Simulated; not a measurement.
# YSi2Rh2, PBE: a self-consistent calculation at fixed positions

Program: an electronic-structure code (development build), plane waves with its own PAW datasets. The cell is strained, with displaced atoms. It was generated, and needn't be a real material.

## Input

Lengths are in Å, energies in eV and positions fractional. Keys for the starting density, mixing and convergence are left out.

```yaml
crystal:
  lattice:
    - [0.096682, 4.091599, -0.014022]
    - [3.984775, 0.096682, 0.031852]
    - [2.001535, 2.111394, -4.999196]
  atoms:
    - { symbol: "Y", position: [0.978196, 0.001157, 0.018409] }
    - { symbol: Si, position: [0.387462, 0.359441, 0.254805] }
    - { symbol: Si, position: [0.607861, 0.622222, 0.758179] }
    - { symbol: Rh, position: [0.744788, 0.220171, 0.515272] }
    - { symbol: Rh, position: [0.253141, 0.760584, 0.506052] }
kpoints:
  mp_grid: { grid: [5, 5, 4], shift: [0.0, 0.0, 0.5] }
magnetization:
  spin_polarized: false
scf:
  occupations: { method: methfessel_paxton, width: 0.1284 }
  lower_state_search: "off"
hamiltonian:
  pseudopotentials: { kind: paw }
  xc: pbe
basis:
  ecutwfc: 420
```

## Result

- Free energy: -17931.3689 eV per cell, -3586.2738 eV per atom (its zero depends on the PAW datasets)
- Energy extrapolated to zero smearing: -17931.3689 eV per cell
- Valence electrons: 53
- k-points at the start of the run: 50
- Spin: not polarised

Electrons near each atom are the smooth valence density's integral over a sphere (radii in Å: Y 1.40, Si 1.40, Rh 1.40). The spheres may overlap, only waves up to 11 Å⁻¹ are summed, and the values aren't ionic charges.

| Atom | Electrons |
|---|---|
| Y 1 | 8.88 |
| Si 2 | 3.92 |
| Si 3 | 3.96 |
| Rh 4 | 16.63 |
| Rh 5 | 16.63 |

Long-wave Fourier components of the smooth valence density, as its integral over the cell times exp(-iG·r), in electrons:

| h k l | d, Å | Re | Im |
|---|---|---|---|
| 0 0 1 | 5.008 | -20.4 | 0.97 |
| 1 0 1 | 3.795 | 4.22 | 0.22 |
| 1 0 0 | 3.775 | 3.08 | 0.87 |
| 0 1 0 | 3.720 | 7.32 | -0.01 |
| 0 1 1 | 3.679 | 1.39 | -0.83 |
| 1 1 1 | 2.923 | -13.8 | 0.14 |
| 1 -1 0 | 2.786 | -13.6 | 1.69 |
| 1 0 2 | 2.595 | 5.92 | -0.55 |
| 0 1 -1 | 2.579 | 2.33 | 0.18 |
| 1 0 -1 | 2.576 | 5.99 | 1.20 |
| 0 1 2 | 2.538 | 6.08 | -1.11 |
| 1 1 0 | 2.531 | 22.1 | 1.74 |
| 1 1 2 | 2.517 | 22.0 | -1.63 |
| 0 0 2 | 2.504 | 20.5 | -3.24 |

This state isn't known to be the ground state.
